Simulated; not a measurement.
# ScInAg2, r2SCAN: a self-consistent calculation at fixed positions

Program: an electronic-structure code (development build), plane waves with its own PAW datasets. The cell is strained, with displaced atoms. It was generated, and needn't be a real material.

## Input

Lengths are in Å, energies in eV and positions fractional. Keys for the starting density, mixing and convergence are left out.

```yaml
crystal:
  lattice:
    - [-0.048552, 3.30711, 3.244353]
    - [3.426506, -0.089734, 3.285536]
    - [3.37594, 3.297726, -0.039168]
  atoms:
    - { symbol: Sc, position: [0.502431, 0.497278, 0.498747] }
    - { symbol: In, position: [0.010298, 0.985988, 0.996279] }
    - { symbol: Ag, position: [0.256089, 0.25308, 0.244495] }
    - { symbol: Ag, position: [0.743538, 0.764734, 0.744659] }
kpoints:
  mp_grid: { grid: [5, 5, 5], shift: [0.5, 0.5, 0.5] }
magnetization:
  spin_polarized: false
scf:
  occupations: { method: fermi_dirac }
  lower_state_search: "off"
hamiltonian:
  pseudopotentials: { kind: paw }
  xc: r2scan
basis:
  ecutwfc: 500
```

## Result

- Free energy: -22961.6390 eV per cell, -5740.4097 eV per atom (its zero depends on the PAW datasets)
- Energy extrapolated to zero smearing: -22961.6162 eV per cell
- Valence electrons: 62
- k-points at the start of the run: 63
- Spin: not polarised

Electrons near each atom are the smooth valence density's integral over a sphere (radii in Å: Sc 1.40, In 1.40, Ag 1.40). The spheres may overlap, only waves up to 11 Å⁻¹ are summed, and the values aren't ionic charges.

| Atom | Electrons |
|---|---|
| Sc 1 | 9.47 |
| In 2 | 11.57 |
| Ag 3 | 18.20 |
| Ag 4 | 18.21 |

Long-wave Fourier components of the smooth valence density, as the integral over the cell of the density times exp(-iG·r), in electrons:

| h k l | d, Å | Re | Im |
|---|---|---|---|
| 0 1 0 | 3.939 | 2.67 | 0.62 |
| 1 0 0 | 3.873 | 0.43 | -0.48 |
| 0 0 1 | 3.863 | 1.63 | 0.16 |
| 1 1 1 | 3.801 | 1.66 | 0.35 |
| 0 1 1 | 3.424 | -12.2 | 1.72 |
| 1 0 1 | 3.345 | -12.0 | -1.36 |
| 1 1 0 | 3.284 | -12.0 | 1.68 |
| 1 -1 0 | 2.429 | 32.0 | 0.11 |
| 0 1 -1 | 2.372 | 31.2 | -1.42 |
| 1 2 1 | 2.370 | 31.2 | -0.65 |
| 1 0 -1 | 2.370 | 31.3 | -1.31 |
| 1 1 2 | 2.359 | 31.2 | 0.77 |
| 2 1 1 | 2.316 | 30.5 | -0.52 |
| 0 2 1 | 2.074 | -0.69 | 0.91 |

This state isn't known to be the ground state.
